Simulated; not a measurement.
# La2Co2AlC, a composed functional: a self-consistent calculation at fixed positions

Program: an electronic-structure code (development build), plane waves with its own PAW datasets. The cell matches entry 7713548 of the Crystallography Open Database, at 1.025 times its volume per atom.

## Input

Lengths are in Å, energies in eV and positions fractional. Keys for the starting density, mixing and convergence are left out.

```yaml
crystal:
  lattice:
    - [-2.109107, 3.082983, 4.582561]
    - [4.218214, 0.0, 0.0]
    - [2.109107, 3.082983, -4.582561]
  atoms:
    - { symbol: La, position: [0.18923, 0.68923, 0.81077] }
    - { symbol: La, position: [0.81077, 0.31077, 0.18923] }
    - { symbol: Co, position: [0.29332, 0.0, 0.29332] }
    - { symbol: Co, position: [0.70668, 0.0, 0.70668] }
    - { symbol: Al, position: [0.5, 0.5, 0.5] }
    - { symbol: C, position: [0.0, 0.0, 0.0] }
kpoints:
  mp_grid: { grid: [4, 5, 4], shift: [0.5, 0.5, 0.5] }
magnetization:
  spin_polarized: false
scf:
  occupations: { method: gaussian, width: 0.1249 }
  lower_state_search: "off"
hamiltonian:
  pseudopotentials: { kind: paw }
  xc: { exchange: b88, correlation: lyp }
basis:
  ecutwfc: 420
```

## Result

- Free energy: -23601.3147 eV per cell, -3933.5525 eV per atom (its zero depends on the PAW datasets)
- Energy extrapolated to zero smearing: -23601.2953 eV per cell
- Valence electrons: 63
- k-points at the start of the run: 26
- Spin: not polarised

Electrons near each atom are the smooth valence density's integral over a sphere (radii in Å: La 1.40, Co 1.39, Al 1.40, C 1.06). The spheres may overlap, only waves up to 11 Å⁻¹ are summed, and the values aren't ionic charges.

| Atom | Electrons |
|---|---|
| La 1 | 8.24 |
| La 2 | 8.24 |
| Co 3 | 17.13 |
| Co 4 | 17.13 |
| Al 5 | 2.29 |
| C 6 | 3.92 |

Long-wave Fourier components of the smooth valence density, as its integral over the cell times exp(-iG·r), in electrons:

| h k l | d, Å | Re | Im |
|---|---|---|---|
| 0 0 1 | 5.116 | -1.06 | 0.00 |
| 1 0 0 | 5.116 | -1.06 | 0.00 |
| 1 0 -1 | 4.583 | 24.8 | 0.00 |
| 0 1 0 | 3.832 | 25.7 | 0.00 |
| 1 -1 -1 | 3.832 | 25.7 | 0.00 |
| 0 1 1 | 3.482 | -13.8 | 0.00 |
| 1 -1 0 | 3.482 | -13.8 | 0.00 |
| 1 0 1 | 3.083 | -10.4 | 0.00 |
| 0 1 -1 | 2.772 | 1.12 | 0.00 |
| 1 1 0 | 2.772 | 1.12 | 0.00 |
| 1 -1 -2 | 2.772 | 1.12 | 0.00 |
| 2 -1 -1 | 2.772 | 1.12 | 0.00 |
| 1 0 -2 | 2.737 | -10.8 | 0.00 |
| 2 0 -1 | 2.737 | -10.8 | 0.00 |

This state isn't known to be the ground state.
